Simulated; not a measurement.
# HfSb, PBE with spin-orbit coupling: a self-consistent calculation at fixed positions

Program: an electronic-structure code (development build), plane waves with its own PAW datasets. The cell is a known structure type with other elements put in, then strained and with its atoms displaced. It was generated, and needn't be a real material.

## Input

Lengths are in Å, energies in eV and positions fractional. Keys for the starting density, mixing and convergence are left out.

```yaml
crystal:
  lattice:
    - [0.025511, 2.763998, 2.738922]
    - [2.784833, -0.004426, 2.768859]
    - [2.77576, 2.784862, 0.004648]
  atoms:
    - { symbol: Hf, position: [0.962673, 0.00528, 0.024296] }
    - { symbol: Sb, position: [0.478166, 0.473215, 0.4685] }
kpoints:
  mp_grid: { grid: [6, 6, 6], shift: [0.5, 0.0, 0.5] }
magnetization:
  noncollinear: true
  spin_orbit: true
scf:
  occupations: { method: fermi_dirac }
hamiltonian:
  pseudopotentials: { kind: paw_fr }
  xc: pbe
basis:
  ecutwfc: 420
```

## Result

- Free energy: -22226.6616 eV per cell, -11113.3308 eV per atom (its zero depends on the PAW datasets)
- Energy extrapolated to zero smearing: -22226.6399 eV per cell
- Valence electrons: 41
- k-points at the start of the run: 108
- Spin: spinor wavefunctions, with every site's spin moment under 0.01 μB

Electrons near each atom are the smooth valence density's integral over a sphere (radii in Å: Hf 1.40, Sb 1.40). The spheres may overlap, only waves up to 11 Å⁻¹ are summed, and the values aren't ionic charges.

| Atom | Electrons |
|---|---|
| Hf 1 | 24.22 |
| Sb 2 | 13.66 |

Long-wave Fourier components of the smooth valence density, as its integral over the cell times exp(-iG·r), in electrons:

| h k l | d, Å | Re | Im |
|---|---|---|---|
| 0 1 0 | 3.210 | 8.83 | -2.20 |
| 1 1 1 | 3.203 | 9.86 | -3.71 |
| 0 0 1 | 3.196 | 8.67 | -4.63 |
| 1 0 0 | 3.163 | 8.25 | 2.91 |
| 1 0 1 | 2.776 | 24.2 | 4.07 |
| 0 1 1 | 2.767 | 23.8 | -0.09 |
| 1 1 0 | 2.751 | 23.9 | 5.74 |
| 1 1 2 | 1.966 | 16.2 | 2.48 |
| 1 2 1 | 1.964 | 16.3 | 3.75 |
| 0 1 -1 | 1.963 | 17.5 | 1.24 |
| 1 -1 0 | 1.954 | 17.0 | 2.93 |
| 2 1 1 | 1.945 | 15.8 | 6.66 |
| 1 0 -1 | 1.939 | 16.4 | 4.06 |
| 1 0 2 | 1.677 | 5.59 | -3.02 |

This state isn't known to be the ground state.
